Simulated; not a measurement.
# Tm5Cu25, PBE: a self-consistent calculation at fixed positions

Program: an electronic-structure code (development build), plane waves with its own PAW datasets. The cell is a slab in vacuum. It was generated, and needn't be a real material.

## Input

Lengths are in Å, energies in eV and positions fractional. Keys for the starting density, mixing and convergence are left out.

```yaml
crystal:
  lattice:
    - [4.641835, 0.0, 0.0]
    - [0.192517, 4.566298, 0.0]
    - [0.0, 0.0, 26.381829]
  atoms:
    - { symbol: Tm, position: [0.159598, 0.818907, 0.04115] }
    - { symbol: Tm, position: [0.698596, 0.320428, 0.16785] }
    - { symbol: Tm, position: [0.185099, 0.849123, 0.291556] }
    - { symbol: Tm, position: [0.661076, 0.371024, 0.411017] }
    - { symbol: Tm, position: [0.182188, 0.897919, 0.532895] }
    - { symbol: Cu, position: [0.906746, 0.330257, 0.078148] }
    - { symbol: Cu, position: [0.408161, 0.846702, 0.198376] }
    - { symbol: Cu, position: [0.939976, 0.381423, 0.315699] }
    - { symbol: Cu, position: [0.431825, 0.878141, 0.446585] }
    - { symbol: Cu, position: [0.933354, 0.390606, 0.562664] }
    - { symbol: Cu, position: [0.656861, 0.081822, 0.016296] }
    - { symbol: Cu, position: [0.201457, 0.545313, 0.138188] }
    - { symbol: Cu, position: [0.707518, 0.09132, 0.256535] }
    - { symbol: Cu, position: [0.184074, 0.64417, 0.381378] }
    - { symbol: Cu, position: [0.704273, 0.148404, 0.50616] }
    - { symbol: Cu, position: [0.409569, 0.345443, 0.080793] }
    - { symbol: Cu, position: [0.911235, 0.854252, 0.200017] }
    - { symbol: Cu, position: [0.427174, 0.348777, 0.322414] }
    - { symbol: Cu, position: [0.913581, 0.907957, 0.446162] }
    - { symbol: Cu, position: [0.420932, 0.378693, 0.564075] }
    - { symbol: Cu, position: [0.683412, 0.580949, 0.018631] }
    - { symbol: Cu, position: [0.169185, 0.074138, 0.140887] }
    - { symbol: Cu, position: [0.668792, 0.594349, 0.256792] }
    - { symbol: Cu, position: [0.159198, 0.121113, 0.380407] }
    - { symbol: Cu, position: [0.68755, 0.623628, 0.504452] }
    - { symbol: Cu, position: [0.687012, 0.823316, 0.10504] }
    - { symbol: Cu, position: [0.205751, 0.352479, 0.230204] }
    - { symbol: Cu, position: [0.667072, 0.854625, 0.356525] }
    - { symbol: Cu, position: [0.189177, 0.380729, 0.472648] }
    - { symbol: Cu, position: [0.654609, 0.920684, 0.597064] }
kpoints:
  mp_grid: { grid: [4, 4, 1], shift: [0.0, 0.0, 0.0] }
magnetization:
  spin_polarized: false
scf:
  occupations: { method: fermi_dirac }
  lower_state_search: "off"
hamiltonian:
  pseudopotentials: { kind: paw }
  xc: pbe
basis:
  ecutwfc: 420
```

## Result

- Free energy: -230173.4721 eV per cell, -7672.4491 eV per atom (its zero depends on the PAW datasets)
- Energy extrapolated to zero smearing: -230172.5348 eV per cell
- Valence electrons: 590
- k-points at the start of the run: 10
- Spin: not polarised

Electrons near each atom are the smooth valence density's integral over a sphere (radii in Å: Tm 1.40, Cu 1.40). The spheres may overlap, only waves up to 11 Å⁻¹ are summed, and the values aren't ionic charges.

| Atom | Electrons |
|---|---|
| Tm 1 | 21.19 |
| Tm 2 | 21.50 |
| Tm 3 | 21.48 |
| Tm 4 | 21.45 |
| Tm 5 | 21.37 |
| Cu 6 | 19.35 |
| Cu 7 | 19.46 |
| Cu 8 | 19.33 |
| Cu 9 | 19.38 |
| Cu 10 | 19.12 |
| Cu 11 | 18.83 |
| Cu 12 | 19.64 |
| Cu 13 | 19.50 |
| Cu 14 | 19.32 |
| Cu 15 | 19.65 |
| Cu 16 | 19.52 |
| Cu 17 | 19.57 |
| Cu 18 | 19.31 |
| Cu 19 | 19.44 |
| Cu 20 | 19.00 |
| Cu 21 | 19.00 |
| Cu 22 | 19.52 |
| Cu 23 | 19.42 |
| Cu 24 | 19.37 |
| Cu 25 | 19.45 |
| Cu 26 | 18.76 |
| Cu 27 | 18.86 |
| Cu 28 | 18.84 |
| Cu 29 | 18.85 |
| Cu 30 | 18.30 |

Long-wave Fourier components of the smooth valence density, as its integral over the cell times exp(-iG·r), in electrons:

| h k l | d, Å | Re | Im |
|---|---|---|---|
| 0 0 1 | 26.382 | -89.6 | -275 |
| 0 0 2 | 13.191 | 79.0 | -59.3 |
| 0 0 3 | 8.794 | -46.2 | -28.2 |
| 0 0 4 | 6.596 | 27.8 | -66.9 |
| 0 0 5 | 5.276 | 9.81 | -0.24 |
| 1 0 0 | 4.638 | -14.5 | 26.4 |
| 1 0 1 | 4.568 | -8.51 | -0.32 |
| 1 0 -1 | 4.568 | 10.7 | 10.6 |
| 0 1 0 | 4.566 | 3.09 | -6.14 |
| 0 1 1 | 4.499 | -7.55 | 7.96 |
| 0 1 -1 | 4.499 | -5.17 | 1.80 |
| 0 0 6 | 4.397 | -7.51 | -46.9 |
| 1 0 2 | 4.375 | 3.63 | 28.4 |
| 1 0 -2 | 4.375 | -24.2 | 18.6 |

This state isn't known to be the ground state.
